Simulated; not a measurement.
# Br2Co, r2SCAN with spin-orbit coupling: a self-consistent calculation at fixed positions

Program: an electronic-structure code (development build), plane waves with its own PAW datasets. The cell is a known structure type with other elements put in, then strained and with its atoms displaced. It was generated, and needn't be a real material.

## Input

Lengths are in Å, energies in eV and positions fractional. Keys for the starting density, mixing and convergence are left out.

```yaml
crystal:
  lattice:
    - [3.596441, 0.018265, 0.007183]
    - [-1.782403, 3.109512, -0.005722]
    - [0.012849, -0.004401, 6.429317]
  atoms:
    - { symbol: Br, position: [0.346552, 0.676021, 0.253387] }
    - { symbol: Br, position: [0.677148, 0.345627, 0.747512] }
    - { symbol: Co, position: [0.991147, 0.008384, 0.999977] }
kpoints:
  mp_grid: { grid: [6, 6, 3], shift: [0.5, 0.5, 0.5] }
magnetization:
  noncollinear: true
  spin_orbit: true
scf:
  occupations: { method: gaussian, width: 0.2672 }
hamiltonian:
  pseudopotentials: { kind: paw_fr }
  xc: r2scan
basis:
  ecutwfc: 500
```

## Result

- Free energy: -10709.3222 eV per cell, -3569.7741 eV per atom (its zero depends on the PAW datasets)
- Energy extrapolated to zero smearing: -10709.2286 eV per cell
- Valence electrons: 31
- k-points at the start of the run: 54
- Spin: spinor wavefunctions, with every site's spin moment under 0.01 μB

Electrons near each atom are the smooth valence density's integral over a sphere (radii in Å: Br 1.40, Co 1.39). The spheres may overlap, only waves up to 11 Å⁻¹ are summed, and the values aren't ionic charges.

| Atom | Electrons |
|---|---|
| Br 1 | 6.05 |
| Br 2 | 6.06 |
| Co 3 | 16.10 |

Long-wave Fourier components of the smooth valence density, as the integral over the cell of the density times exp(-iG·r), in electrons:

| h k l | d, Å | Re | Im |
|---|---|---|---|
| 0 0 1 | 6.429 | 15.5 | 0.00 |
| 0 0 2 | 3.215 | 6.53 | 0.04 |
| 1 0 0 | 3.129 | 9.67 | 0.94 |
| 0 1 0 | 3.119 | 9.66 | -0.46 |
| 1 -1 0 | 3.102 | 9.73 | 1.40 |
| 1 0 1 | 2.817 | 7.84 | 1.03 |
| 1 0 -1 | 2.811 | 16.4 | 0.37 |
| 0 1 -1 | 2.807 | 7.85 | -0.36 |
| 0 1 1 | 2.804 | 16.3 | -0.94 |
| 1 -1 1 | 2.798 | 16.3 | 1.27 |
| 1 -1 -1 | 2.789 | 7.73 | 1.33 |
| 1 0 2 | 2.245 | 11.9 | 0.49 |
| 0 1 -2 | 2.240 | 11.9 | -0.64 |
| 1 0 -2 | 2.239 | 11.7 | 0.51 |

A later search on this cell and these settings reached a state 478 meV per atom lower, so the state above isn't the ground state.
